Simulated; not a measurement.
# Te4W2Ag2, a composed functional: a self-consistent calculation at fixed positions

Program: an electronic-structure code (development build), plane waves with its own PAW datasets. The cell is a known structure type with other elements put in, then strained and with its atoms displaced. It was generated, and needn't be a real material.

## Input

Lengths are in Å, energies in eV and positions fractional. Keys for the starting density, mixing and convergence are left out.

```yaml
crystal:
  lattice:
    - [0.001905, 6.101907, -0.011554]
    - [6.074962, 0.001905, 0.005856]
    - [3.032693, 3.063233, -5.960543]
  atoms:
    - { symbol: Te, position: [0.33939, 0.275387, 0.784561] }
    - { symbol: Te, position: [0.616309, 0.147922, 0.199647] }
    - { symbol: Te, position: [0.845516, 0.834621, 0.808306] }
    - { symbol: Te, position: [0.114096, 0.602275, 0.247028] }
    - { symbol: W, position: [0.474676, 0.547475, 0.017088] }
    - { symbol: W, position: [0.239347, 0.711119, 0.474087] }
    - { symbol: Ag, position: [0.01069, 0.014516, 0.051452] }
    - { symbol: Ag, position: [0.708334, 0.223295, 0.480739] }
kpoints:
  mp_grid: { grid: [4, 4, 3], shift: [0.5, 0.0, 0.0] }
magnetization:
  spin_polarized: false
scf:
  occupations: { method: gaussian, width: 0.0335 }
  lower_state_search: "off"
hamiltonian:
  pseudopotentials: { kind: paw }
  xc: { exchange: r2scan, correlation: pbe }
basis:
  ecutwfc: 500
```

## Result

- Free energy: -63963.6105 eV per cell, -7995.4513 eV per atom (its zero depends on the PAW datasets)
- Energy extrapolated to zero smearing: -63963.6086 eV per cell
- Valence electrons: 130
- k-points at the start of the run: 24
- Spin: not polarised

Electrons near each atom are the smooth valence density's integral over a sphere (radii in Å: Te 1.40, W 1.40, Ag 1.40). The spheres may overlap, only waves up to 11 Å⁻¹ are summed, and the values aren't ionic charges.

| Atom | Electrons |
|---|---|
| Te 1 | 14.56 |
| Te 2 | 14.36 |
| Te 3 | 14.36 |
| Te 4 | 14.77 |
| W 5 | 12.82 |
| W 6 | 12.22 |
| Ag 7 | 18.72 |
| Ag 8 | 18.18 |

Long-wave Fourier components of the smooth valence density, as its integral over the cell times exp(-iG·r), in electrons:

| h k l | d, Å | Re | Im |
|---|---|---|---|
| 0 0 1 | 5.958 | 11.7 | -11.1 |
| 1 0 1 | 5.439 | 6.35 | -7.63 |
| 1 0 0 | 5.423 | 2.29 | 1.75 |
| 0 1 0 | 5.416 | 7.59 | -7.96 |
| 0 1 1 | 5.408 | 8.72 | 8.76 |
| 1 1 1 | 4.306 | 3.06 | -24.8 |
| 1 -1 0 | 4.304 | -1.41 | -1.90 |
| 1 -1 1 | 3.495 | 49.4 | 39.8 |
| 1 1 2 | 3.492 | 44.5 | -38.4 |
| 1 1 0 | 3.488 | 29.2 | 42.3 |
| 1 -1 -1 | 3.482 | 41.0 | -35.3 |
| 1 0 2 | 3.334 | -0.45 | 4.65 |
| 0 1 -1 | 3.327 | 8.32 | 2.92 |
| 1 0 -1 | 3.323 | 6.27 | -0.62 |

This state isn't known to be the ground state.
